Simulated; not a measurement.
# Tm2Si2O7, PBE: a self-consistent calculation at fixed positions

Program: an electronic-structure code (development build), plane waves with its own PAW datasets. The cell is strained, with displaced atoms. It was generated, and needn't be a real material.

## Input

Lengths are in Å, energies in eV and positions fractional. Keys for the starting density, mixing and convergence are left out.

```yaml
crystal:
  lattice:
    - [3.311243, 4.320166, -0.001516]
    - [3.310327, -4.319464, -0.002743]
    - [0.933161, -0.000535, -4.461542]
  atoms:
    - { symbol: Tm, position: [0.696134, 0.303598, 0.495709] }
    - { symbol: Tm, position: [0.306193, 0.686612, 0.499607] }
    - { symbol: Si, position: [0.212941, 0.217603, 0.095588] }
    - { symbol: Si, position: [0.781596, 0.783162, 0.916618] }
    - { symbol: O, position: [0.379082, 0.371788, 0.78636] }
    - { symbol: O, position: [0.619897, 0.620172, 0.213332] }
    - { symbol: O, position: [0.995764, 0.996469, 0.01094] }
    - { symbol: O, position: [0.389078, 0.083037, 0.282077] }
    - { symbol: O, position: [0.91075, 0.612212, 0.725341] }
    - { symbol: O, position: [0.609454, 0.916508, 0.723432] }
    - { symbol: O, position: [0.080865, 0.38401, 0.280673] }
kpoints:
  mp_grid: { grid: [4, 4, 4], shift: [0.0, 0.0, 0.5] }
magnetization:
  spin_polarized: false
scf:
  occupations: { method: fermi_dirac }
  lower_state_search: "off"
hamiltonian:
  pseudopotentials: { kind: paw }
  xc: pbe
basis:
  ecutwfc: 420
```

## Result

- Free energy: -31079.9207 eV per cell, -2825.4473 eV per atom (its zero depends on the PAW datasets)
- Energy extrapolated to zero smearing: -31079.4457 eV per cell
- Valence electrons: 96
- k-points at the start of the run: 32
- Spin: not polarised

Electrons near each atom are the smooth valence density's integral over a sphere (radii in Å: Tm 1.40, Si 1.40, O 0.95). The spheres may overlap, only waves up to 11 Å⁻¹ are summed, and the values aren't ionic charges.

| Atom | Electrons |
|---|---|
| Tm 1 | 21.20 |
| Tm 2 | 21.16 |
| Si 3 | 8.15 |
| Si 4 | 8.29 |
| O 5 | 5.94 |
| O 6 | 5.98 |
| O 7 | 6.06 |
| O 8 | 5.92 |
| O 9 | 5.92 |
| O 10 | 5.92 |
| O 11 | 5.97 |

Long-wave Fourier components of the smooth valence density, as its integral over the cell times exp(-iG·r), in electrons:

| h k l | d, Å | Re | Im |
|---|---|---|---|
| 1 0 0 | 5.185 | -13.8 | 0.46 |
| 0 1 0 | 5.184 | -14.2 | -0.59 |
| 0 0 1 | 4.461 | -30.1 | -0.96 |
| 1 -1 0 | 4.320 | -15.1 | 0.84 |
| 0 1 1 | 3.695 | 9.58 | 0.63 |
| 1 0 1 | 3.695 | 9.81 | -0.06 |
| 1 1 0 | 3.240 | 16.7 | 0.56 |
| 1 0 -1 | 3.137 | 19.3 | 0.59 |
| 0 1 -1 | 3.136 | 20.5 | 0.76 |
| 1 -1 -1 | 3.104 | 33.7 | -0.98 |
| 1 -1 1 | 3.103 | 33.9 | -0.88 |
| 1 1 1 | 2.922 | -36.8 | -1.49 |
| 2 -1 0 | 2.632 | 22.5 | -0.82 |
| 1 -2 0 | 2.631 | 22.3 | -1.58 |

This state isn't known to be the ground state.
